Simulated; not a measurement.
# Pt4Sb4, a composed functional: a self-consistent calculation at fixed positions

Program: an electronic-structure code (development build), plane waves with its own PAW datasets. The cell is disordered. It was generated, and needn't be a real material.

## Input

Lengths are in Å, energies in eV and positions fractional. Keys for the starting density, mixing and convergence are left out.

```yaml
crystal:
  lattice:
    - [6.040924, 0.151382, 1.353985]
    - [-0.035238, 5.439194, -0.395547]
    - [-0.058898, -0.895089, 4.983954]
  atoms:
    - { symbol: Pt, position: [0.227875, 0.566896, 0.077154] }
    - { symbol: Pt, position: [0.256397, 0.067862, 0.081868] }
    - { symbol: Pt, position: [0.803202, 0.775604, 0.191751] }
    - { symbol: Pt, position: [0.073011, 0.927887, 0.566128] }
    - { symbol: Sb, position: [0.09369, 0.429631, 0.573699] }
    - { symbol: Sb, position: [0.655968, 0.611508, 0.669575] }
    - { symbol: Sb, position: [0.70062, 0.154142, 0.951797] }
    - { symbol: Sb, position: [0.480985, 0.138694, 0.517533] }
kpoints:
  mp_grid: { grid: [3, 4, 4], shift: [0.0, 0.0, 0.5] }
magnetization:
  spin_polarized: false
scf:
  occupations: { method: fermi_dirac, width: 0.0733 }
  lower_state_search: "off"
hamiltonian:
  pseudopotentials: { kind: paw }
  xc: { exchange: { rpbe: 0.6, rpw86: 0.4 }, correlation: lyp }
basis:
  ecutwfc: 420
```

## Result

- Free energy: -76213.8394 eV per cell, -9526.7299 eV per atom (its zero depends on the PAW datasets)
- Energy extrapolated to zero smearing: -76213.8028 eV per cell
- Valence electrons: 132
- k-points at the start of the run: 24
- Spin: not polarised

Electrons near each atom are the smooth valence density's integral over a sphere (radii in Å: Pt 1.40, Sb 1.40). The spheres may overlap, only waves up to 11 Å⁻¹ are summed, and the values aren't ionic charges.

| Atom | Electrons |
|---|---|
| Pt 1 | 17.03 |
| Pt 2 | 17.04 |
| Pt 3 | 17.00 |
| Pt 4 | 17.12 |
| Sb 5 | 13.30 |
| Sb 6 | 13.21 |
| Sb 7 | 13.22 |
| Sb 8 | 13.31 |

Long-wave Fourier components of the smooth valence density, as its integral over the cell times exp(-iG·r), in electrons:

| h k l | d, Å | Re | Im |
|---|---|---|---|
| 1 0 0 | 6.059 | 7.75 | -9.27 |
| 0 1 0 | 5.276 | 10.4 | 4.70 |
| 0 0 1 | 4.801 | 0.88 | -1.41 |
| 1 0 1 | 4.210 | -12.8 | -4.77 |
| 0 1 -1 | 4.106 | -8.34 | 6.36 |
| 1 1 0 | 4.091 | -14.0 | 14.1 |
| 1 -1 0 | 3.876 | 7.82 | -13.3 |
| 1 -1 1 | 3.633 | -8.36 | 7.41 |
| 1 0 -1 | 3.433 | 0.67 | 1.67 |
| 1 1 -1 | 3.205 | -4.76 | -4.34 |
| 0 1 1 | 3.173 | 9.01 | -5.65 |
| 1 1 1 | 3.030 | 14.3 | 17.2 |
| 2 0 0 | 3.030 | -22.0 | -23.7 |
| 2 0 1 | 2.840 | -22.5 | 29.4 |

This state isn't known to be the ground state.
